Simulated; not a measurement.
# O, r2SCAN: a self-consistent calculation at fixed positions

Program: an electronic-structure code (development build), plane waves with its own PAW datasets. The system is an isolated atom, molecule or cluster in a periodic box.

## Input

Lengths are in Å, energies in eV and positions fractional. Keys for the starting density, mixing and convergence are left out.

```yaml
crystal:
  lattice:
    - [10.312678, 0.0, 0.0]
    - [0.0, 11.854634, 0.0]
    - [0.0, 0.0, 8.642177]
  atoms:
    - { symbol: O, position: [0.597741, 0.178454, 0.016731] }
kpoints:
  mp_grid: { grid: [1, 1, 1], shift: [0.0, 0.0, 0.0] }
magnetization:
  spin_polarized: false
scf:
  occupations: { method: fermi_dirac }
  lower_state_search: "off"
hamiltonian:
  pseudopotentials: { kind: paw }
  xc: r2scan
basis:
  ecutwfc: 500
```

## Result

- Free energy: -560.6442 eV per cell, -560.6442 eV per atom (its zero depends on the PAW datasets)
- Energy extrapolated to zero smearing: -560.4533 eV per cell
- Valence electrons: 6
- k-points at the start of the run: 1
- Spin: not polarised

Electrons near each atom are the smooth valence density's integral over a sphere (radii in Å: O 0.95). The spheres may overlap, only waves up to 11 Å⁻¹ are summed, and the values aren't ionic charges.

| Atom | Electrons |
|---|---|
| O 1 | 5.02 |

Long-wave Fourier components of the smooth valence density, as its integral over the cell times exp(-iG·r), in electrons:

| h k l | d, Å | Re | Im |
|---|---|---|---|
| 0 1 0 | 11.855 | 2.54 | -5.27 |
| 1 0 0 | 10.313 | -4.74 | 3.35 |
| 0 0 1 | 8.642 | 5.70 | -0.60 |
| 1 1 0 | 7.781 | 0.93 | 5.59 |
| 1 -1 0 | 7.781 | -4.95 | -2.75 |
| 0 1 1 | 6.984 | 1.89 | -5.26 |
| 0 1 -1 | 6.984 | 2.94 | -4.75 |
| 1 0 1 | 6.624 | -4.17 | 3.65 |
| 1 0 -1 | 6.624 | -4.84 | 2.70 |
| 0 2 0 | 5.927 | -3.38 | -4.26 |
| 1 1 1 | 5.782 | 1.44 | 5.22 |
| 1 1 -1 | 5.782 | 0.32 | 5.40 |
| 1 -1 1 | 5.782 | -4.98 | -2.12 |
| 1 -1 -1 | 5.782 | -4.43 | -3.11 |

This state isn't known to be the ground state.
